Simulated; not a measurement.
# Li8Br4Cl4, a composed functional: a self-consistent calculation at fixed positions

Program: an electronic-structure code (development build), plane waves with its own PAW datasets. The cell is a known structure type with other elements put in, at an estimated volume. It was generated, and needn't be a real material.

## Input

Lengths are in Å, energies in eV and positions fractional. Keys for the starting density, mixing and convergence are left out.

```yaml
crystal:
  lattice:
    - [6.621943, 0.0, 0.0]
    - [0.0, 7.70982, 0.0]
    - [0.0, -9.0e-06, 7.10503]
  atoms:
    - { symbol: Li, position: [0.37857, 0.35009, 0.04479] }
    - { symbol: Li, position: [0.18766, 0.10327, 0.60473] }
    - { symbol: Li, position: [0.12143, 0.64992, 0.5448] }
    - { symbol: Li, position: [0.31234, 0.89673, 0.10473] }
    - { symbol: Li, position: [0.87857, 0.14992, 0.95521] }
    - { symbol: Li, position: [0.68766, 0.39673, 0.39527] }
    - { symbol: Li, position: [0.62143, 0.85008, 0.45521] }
    - { symbol: Li, position: [0.81234, 0.60327, 0.89527] }
    - { symbol: Br, position: [0.21346, 0.62605, 0.90368] }
    - { symbol: Br, position: [0.28654, 0.37395, 0.40368] }
    - { symbol: Br, position: [0.71346, 0.87395, 0.09632] }
    - { symbol: Br, position: [0.78654, 0.12605, 0.59632] }
    - { symbol: Cl, position: [0.21708, 0.12225, 0.92598] }
    - { symbol: Cl, position: [0.28292, 0.87775, 0.42598] }
    - { symbol: Cl, position: [0.71708, 0.37775, 0.07402] }
    - { symbol: Cl, position: [0.78292, 0.62225, 0.57403] }
kpoints:
  mp_grid: { grid: [3, 3, 3], shift: [0.5, 0.0, 0.0] }
magnetization:
  spin_polarized: false
scf:
  occupations: { method: gaussian, width: 0.2902 }
  lower_state_search: "off"
hamiltonian:
  pseudopotentials: { kind: paw }
  xc:
    exchange: { pbe: { weight: 1.0, kappa: 1.223, mu: 0.1738 } }
    correlation: { pbe: { weight: 1.0, beta: 0.0849 } }
basis:
  ecutwfc: 420
```

## Result

- Free energy: -16961.1165 eV per cell, -1060.0698 eV per atom (its zero depends on the PAW datasets)
- Energy extrapolated to zero smearing: -16961.1165 eV per cell
- Valence electrons: 80
- k-points at the start of the run: 8
- Spin: not polarised

Electrons near each atom are the smooth valence density's integral over a sphere (radii in Å: Li 1.40, Br 1.40, Cl 1.28). The spheres may overlap, only waves up to 11 Å⁻¹ are summed, and the values aren't ionic charges.

| Atom | Electrons |
|---|---|
| Li 1 | 2.94 |
| Li 2 | 2.86 |
| Li 3 | 2.94 |
| Li 4 | 2.86 |
| Li 5 | 2.94 |
| Li 6 | 2.86 |
| Li 7 | 2.94 |
| Li 8 | 2.86 |
| Br 9 | 6.14 |
| Br 10 | 6.14 |
| Br 11 | 6.14 |
| Br 12 | 6.14 |
| Cl 13 | 6.33 |
| Cl 14 | 6.33 |
| Cl 15 | 6.33 |
| Cl 16 | 6.33 |

Long-wave Fourier components of the smooth valence density, as its integral over the cell times exp(-iG·r), in electrons:

| h k l | d, Å | Re | Im |
|---|---|---|---|
| 0 1 1 | 5.225 | 0.00 | -4.31 |
| 0 1 -1 | 5.225 | 0.00 | -4.31 |
| 1 1 0 | 5.023 | 0.00 | -4.33 |
| 1 -1 0 | 5.023 | 0.00 | -4.33 |
| 1 0 1 | 4.844 | 0.00 | 8.59 |
| 1 0 -1 | 4.844 | 0.00 | -8.59 |
| 1 1 1 | 4.102 | 1.63 | -0.51 |
| 1 1 -1 | 4.102 | 1.63 | 0.51 |
| 1 -1 1 | 4.102 | 1.63 | 0.51 |
| 1 -1 -1 | 4.102 | 1.63 | -0.51 |
| 0 2 0 | 3.855 | 0.12 | 0.00 |
| 0 0 2 | 3.553 | 24.6 | 0.00 |
| 0 2 -1 | 3.388 | -22.2 | 0.00 |
| 0 2 1 | 3.388 | 22.2 | 0.00 |

This state isn't known to be the ground state.
